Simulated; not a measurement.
# Li2Be2B2O6, PBE: a self-consistent calculation at fixed positions

Program: an electronic-structure code (development build), plane waves with its own PAW datasets. The cell is disordered. It was generated, and needn't be a real material.

## Input

Lengths are in Å, energies in eV and positions fractional. Keys for the starting density, mixing and convergence are left out.

```yaml
crystal:
  lattice:
    - [4.999675, -0.284608, -1.196899]
    - [0.070126, 4.794055, 0.237105]
    - [-0.441161, -0.040304, 4.605455]
  atoms:
    - { symbol: Li, position: [0.774348, 0.200851, 0.902224] }
    - { symbol: Li, position: [0.806281, 0.691699, 0.155784] }
    - { symbol: Be, position: [0.420775, 0.545354, 0.686075] }
    - { symbol: Be, position: [0.244882, 0.142781, 0.902303] }
    - { symbol: B, position: [0.0063, 0.214265, 0.434648] }
    - { symbol: B, position: [0.330475, 0.651318, 0.091383] }
    - { symbol: O, position: [0.746156, 0.828248, 0.6168] }
    - { symbol: O, position: [0.400136, 0.004647, 0.575993] }
    - { symbol: O, position: [0.536582, 0.990184, 0.267086] }
    - { symbol: O, position: [0.049372, 0.496019, 0.742286] }
    - { symbol: O, position: [0.352695, 0.303977, 0.320822] }
    - { symbol: O, position: [0.090103, 0.840729, 0.600139] }
kpoints:
  mp_grid: { grid: [4, 4, 4], shift: [0.0, 0.0, 0.5] }
magnetization:
  spin_polarized: false
scf:
  occupations: { method: fermi_dirac }
  lower_state_search: "off"
hamiltonian:
  pseudopotentials: { kind: paw }
  xc: pbe
basis:
  ecutwfc: 420
```

## Result

- Free energy: -4289.1258 eV per cell, -357.4271 eV per atom (its zero depends on the PAW datasets)
- Energy extrapolated to zero smearing: -4289.0485 eV per cell
- Valence electrons: 52
- k-points at the start of the run: 32
- Spin: not polarised

Electrons near each atom are the smooth valence density's integral over a sphere (radii in Å: Li 1.40, Be 1.31, B 1.15, O 0.95). The spheres may overlap, only waves up to 11 Å⁻¹ are summed, and the values aren't ionic charges.

| Atom | Electrons |
|---|---|
| Li 1 | 2.93 |
| Li 2 | 2.81 |
| Be 3 | 1.81 |
| Be 4 | 2.04 |
| B 5 | 2.33 |
| B 6 | 2.37 |
| O 7 | 5.45 |
| O 8 | 5.51 |
| O 9 | 5.47 |
| O 10 | 5.56 |
| O 11 | 5.53 |
| O 12 | 5.52 |

Long-wave Fourier components of the smooth valence density, as its integral over the cell times exp(-iG·r), in electrons:

| h k l | d, Å | Re | Im |
|---|---|---|---|
| 1 0 0 | 4.868 | -2.07 | -4.25 |
| 0 1 0 | 4.793 | 7.49 | 3.20 |
| 0 0 1 | 4.377 | -12.1 | 3.29 |
| 1 0 -1 | 3.948 | 1.26 | -7.63 |
| 1 -1 0 | 3.489 | -3.56 | -1.11 |
| 1 1 0 | 3.345 | -13.5 | 6.05 |
| 0 1 1 | 3.270 | -13.4 | -4.65 |
| 0 1 -1 | 3.195 | -1.86 | -1.08 |
| 1 -1 -1 | 3.133 | -2.53 | 8.47 |
| 1 1 -1 | 2.968 | 4.36 | -3.54 |
| 1 0 1 | 2.832 | -0.28 | 13.4 |
| 2 0 -1 | 2.496 | -7.84 | 0.36 |
| 1 -1 1 | 2.449 | -1.59 | 0.04 |
| 2 0 0 | 2.434 | 1.74 | 2.14 |

This state isn't known to be the ground state.
